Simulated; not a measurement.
# Cl2GeSeO6, PBE: a self-consistent calculation at fixed positions

Program: an electronic-structure code (development build), plane waves with its own PAW datasets. The cell is a known structure type with other elements put in, then strained and with its atoms displaced. It was generated, and needn't be a real material.

## Input

Lengths are in Å, energies in eV and positions fractional. Keys for the starting density, mixing and convergence are left out.

```yaml
crystal:
  lattice:
    - [2.672051, 4.613853, -0.018678]
    - [-2.649747, 4.600975, -0.019281]
    - [-0.006858, -3.09257, 5.105229]
  atoms:
    - { symbol: Cl, position: [0.31105, 0.302349, 0.911885] }
    - { symbol: Cl, position: [0.041202, 0.019085, 0.097975] }
    - { symbol: Ge, position: [0.517532, 0.505729, 0.520463] }
    - { symbol: Se, position: [0.834721, 0.811416, 0.487375] }
    - { symbol: O, position: [0.885522, 0.612337, 0.718619] }
    - { symbol: O, position: [0.231247, 0.879291, 0.732984] }
    - { symbol: O, position: [0.619526, 0.233068, 0.732882] }
    - { symbol: O, position: [0.093878, 0.465803, 0.266873] }
    - { symbol: O, position: [0.714731, 0.118075, 0.300412] }
    - { symbol: O, position: [0.457848, 0.708982, 0.266439] }
kpoints:
  mp_grid: { grid: [4, 4, 4], shift: [0.0, 0.0, 0.0] }
magnetization:
  spin_polarized: false
scf:
  occupations: { method: gaussian, width: 0.1905 }
  lower_state_search: "off"
hamiltonian:
  pseudopotentials: { kind: paw }
  xc: pbe
basis:
  ecutwfc: 420
```

## Result

- Free energy: -15310.6184 eV per cell, -1531.0618 eV per atom (its zero depends on the PAW datasets)
- Energy extrapolated to zero smearing: -15310.5380 eV per cell
- Valence electrons: 80
- k-points at the start of the run: 36
- Spin: not polarised

Electrons near each atom are the smooth valence density's integral over a sphere (radii in Å: Cl 1.28, Ge 1.40, Se 1.40, O 0.95). The spheres may overlap, only waves up to 11 Å⁻¹ are summed, and the values aren't ionic charges.

| Atom | Electrons |
|---|---|
| Cl 1 | 5.96 |
| Cl 2 | 5.96 |
| Ge 3 | 13.39 |
| Se 4 | 15.41 |
| O 5 | 5.57 |
| O 6 | 5.50 |
| O 7 | 5.49 |
| O 8 | 5.50 |
| O 9 | 5.54 |
| O 10 | 5.51 |

Long-wave Fourier components of the smooth valence density, as its integral over the cell times exp(-iG·r), in electrons:

| h k l | d, Å | Re | Im |
|---|---|---|---|
| 0 0 1 | 5.092 | -21.1 | 0.31 |
| 1 1 -1 | 4.421 | -2.29 | -7.66 |
| 1 0 0 | 4.416 | -2.85 | 9.08 |
| 0 1 0 | 4.398 | -5.26 | 9.14 |
| 1 0 -1 | 3.959 | 5.45 | -14.8 |
| 0 1 -1 | 3.947 | 6.72 | -13.4 |
| 1 1 0 | 3.931 | 6.18 | 12.0 |
| 1 1 -2 | 2.952 | 7.29 | 13.0 |
| 1 0 1 | 2.938 | 6.17 | -16.6 |
| 0 1 1 | 2.932 | 7.98 | -14.0 |
| 2 1 -1 | 2.666 | 13.2 | -0.73 |
| 1 -1 0 | 2.661 | 12.0 | -3.26 |
| 1 2 -1 | 2.655 | 13.1 | 1.66 |
| 1 0 -2 | 2.553 | -1.94 | 8.01 |

This state isn't known to be the ground state.
